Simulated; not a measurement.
# KCu2Se2, a composed functional: a self-consistent calculation at fixed positions

Program: an electronic-structure code (development build), plane waves with its own PAW datasets. The cell is strained, with displaced atoms. It was generated, and needn't be a real material.

## Input

Lengths are in Å, energies in eV and positions fractional. Keys for the starting density, mixing and convergence are left out.

```yaml
crystal:
  lattice:
    - [-2.7829, 2.797684, -0.000174]
    - [2.781891, -0.001422, 6.683288]
    - [2.781056, 2.795849, -0.000246]
  atoms:
    - { symbol: K, position: [0.509611, 0.991604, 0.485536] }
    - { symbol: Cu, position: [0.250785, 0.502911, 0.245681], spin: 1.0 }
    - { symbol: Cu, position: [0.741114, 0.50496, 0.742551], spin: 1.0 }
    - { symbol: Se, position: [0.123523, 0.284173, 0.865016] }
    - { symbol: Se, position: [0.849302, 0.707047, 0.153047] }
kpoints:
  mp_grid: { grid: [3, 2, 3], shift: [0, 0, 0] }
magnetization:
  spin_polarized: true
scf:
  occupations: { method: fermi_dirac, width: 0.011 }
hamiltonian:
  pseudopotentials: { kind: paw }
  xc:
    exchange: pbe
    correlation: pbe
    exx: { coeff: 0.183, omega: 0.232 }
basis:
  ecutwfc: 420
```

## Result

The hybrid ran on the mesh above. Its free energy and density were then corrected to a 5×3×5 mesh, by adding the change that a PBE run showed between the two meshes.

- Free energy: -25730.3844 eV per cell, -5146.0769 eV per atom (its zero depends on the PAW datasets)
- Valence electrons: 79
- k-points at the start of the run: 10
- Spin: collinear
- Total spin moment of the cell: about 0.0 μB

Electrons near each atom are the smooth valence density's integral over a sphere (radii in Å: K 1.40, Cu 1.40, Se 1.40). The spheres may overlap, only waves up to 11 Å⁻¹ are summed, and the values aren't ionic charges. The spin moments are the program's own, from other spheres that don't overlap.

| Atom | Electrons | Spin moment, μB |
|---|---|---|
| K 1 | 7.86 | 0.00 |
| Cu 2 | 18.66 | 0.09 |
| Cu 3 | 18.67 | 0.09 |
| Se 4 | 15.11 | 0.10 |
| Se 5 | 15.16 | 0.08 |

Long-wave Fourier components of the smooth valence density, as its integral over the cell times exp(-iG·r), in electrons:

| h k l | d, Å | Re | Im |
|---|---|---|---|
| 0 1 0 | 6.683 | -35.1 | 1.09 |
| 1 -1 0 | 3.785 | 9.61 | 1.58 |
| 1 0 0 | 3.784 | 9.15 | 1.72 |
| 0 0 1 | 3.782 | 9.03 | -1.43 |
| 0 1 1 | 3.782 | 9.45 | -1.31 |
| 0 2 0 | 3.342 | 15.3 | -2.07 |
| 1 -2 0 | 2.954 | -26.1 | 0.12 |
| 1 1 0 | 2.954 | -23.3 | -2.12 |
| 0 1 -1 | 2.953 | -24.0 | -1.49 |
| 0 2 1 | 2.953 | -24.4 | -0.93 |
| 1 0 1 | 2.797 | -2.68 | -1.03 |
| 1 -1 -1 | 2.782 | -3.01 | 1.05 |
| 1 -1 1 | 2.580 | 25.8 | 2.25 |
| 1 1 1 | 2.580 | 27.5 | 1.17 |

This state isn't known to be the ground state.
